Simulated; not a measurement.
# HgAg2I4, a composed functional: a self-consistent calculation at fixed positions

Program: an electronic-structure code (development build), plane waves with its own PAW datasets. The cell is strained, with displaced atoms. It was generated, and needn't be a real material.

## Input

Lengths are in Å, energies in eV and positions fractional. Keys for the starting density, mixing and convergence are left out.

```yaml
crystal:
  lattice:
    - [6.469981, -0.038538, -0.070238]
    - [-0.038538, 6.581058, 0.03743]
    - [-0.070238, 0.03743, 6.490249]
  atoms:
    - { symbol: Hg, position: [0.976861, 0.997514, 0.011581] }
    - { symbol: Ag, position: [0.022928, 0.504467, 0.45322] }
    - { symbol: Ag, position: [0.470165, 0.014579, 0.487791] }
    - { symbol: I, position: [0.270675, 0.263, 0.26604] }
    - { symbol: I, position: [0.268494, 0.670428, 0.778978] }
    - { symbol: I, position: [0.73924, 0.749552, 0.127317] }
    - { symbol: I, position: [0.744085, 0.29848, 0.784747] }
kpoints:
  mp_grid: { grid: [3, 3, 3], shift: [0.0, 0.0, 0.5] }
magnetization:
  spin_polarized: false
scf:
  occupations: { method: fermi_dirac }
  lower_state_search: "off"
hamiltonian:
  pseudopotentials: { kind: paw }
  xc: { exchange: rpbe, correlation: lda }
basis:
  ecutwfc: 420
```

## Result

- Free energy: -59558.7838 eV per cell, -8508.3977 eV per atom (its zero depends on the PAW datasets)
- Energy extrapolated to zero smearing: -59558.7836 eV per cell
- Valence electrons: 126
- k-points at the start of the run: 14
- Spin: not polarised

Electrons near each atom are the smooth valence density's integral over a sphere (radii in Å: Hg 1.40, Ag 1.40, I 1.40). The spheres may overlap, only waves up to 11 Å⁻¹ are summed, and the values aren't ionic charges.

| Atom | Electrons |
|---|---|
| Hg 1 | 18.69 |
| Ag 2 | 17.97 |
| Ag 3 | 17.95 |
| I 4 | 15.22 |
| I 5 | 15.11 |
| I 6 | 15.27 |
| I 7 | 15.11 |

Long-wave Fourier components of the smooth valence density, as its integral over the cell times exp(-iG·r), in electrons:

| h k l | d, Å | Re | Im |
|---|---|---|---|
| 0 1 0 | 6.580 | 4.75 | -1.92 |
| 0 0 1 | 6.489 | -0.98 | -3.74 |
| 1 0 0 | 6.468 | 12.5 | -2.96 |
| 0 1 1 | 4.647 | 10.8 | 4.33 |
| 1 -1 0 | 4.640 | -11.8 | 3.03 |
| 1 0 -1 | 4.631 | 19.7 | 22.7 |
| 0 1 -1 | 4.595 | 16.2 | 18.2 |
| 1 1 0 | 4.586 | -16.4 | 7.14 |
| 1 0 1 | 4.532 | 11.1 | 14.3 |
| 1 -1 -1 | 3.817 | 47.9 | 42.6 |
| 1 1 -1 | 3.759 | 38.3 | -46.0 |
| 1 -1 1 | 3.733 | 42.2 | -31.6 |
| 1 1 1 | 3.732 | 40.9 | 47.2 |
| 0 2 0 | 3.290 | 3.43 | -4.02 |

This state isn't known to be the ground state.
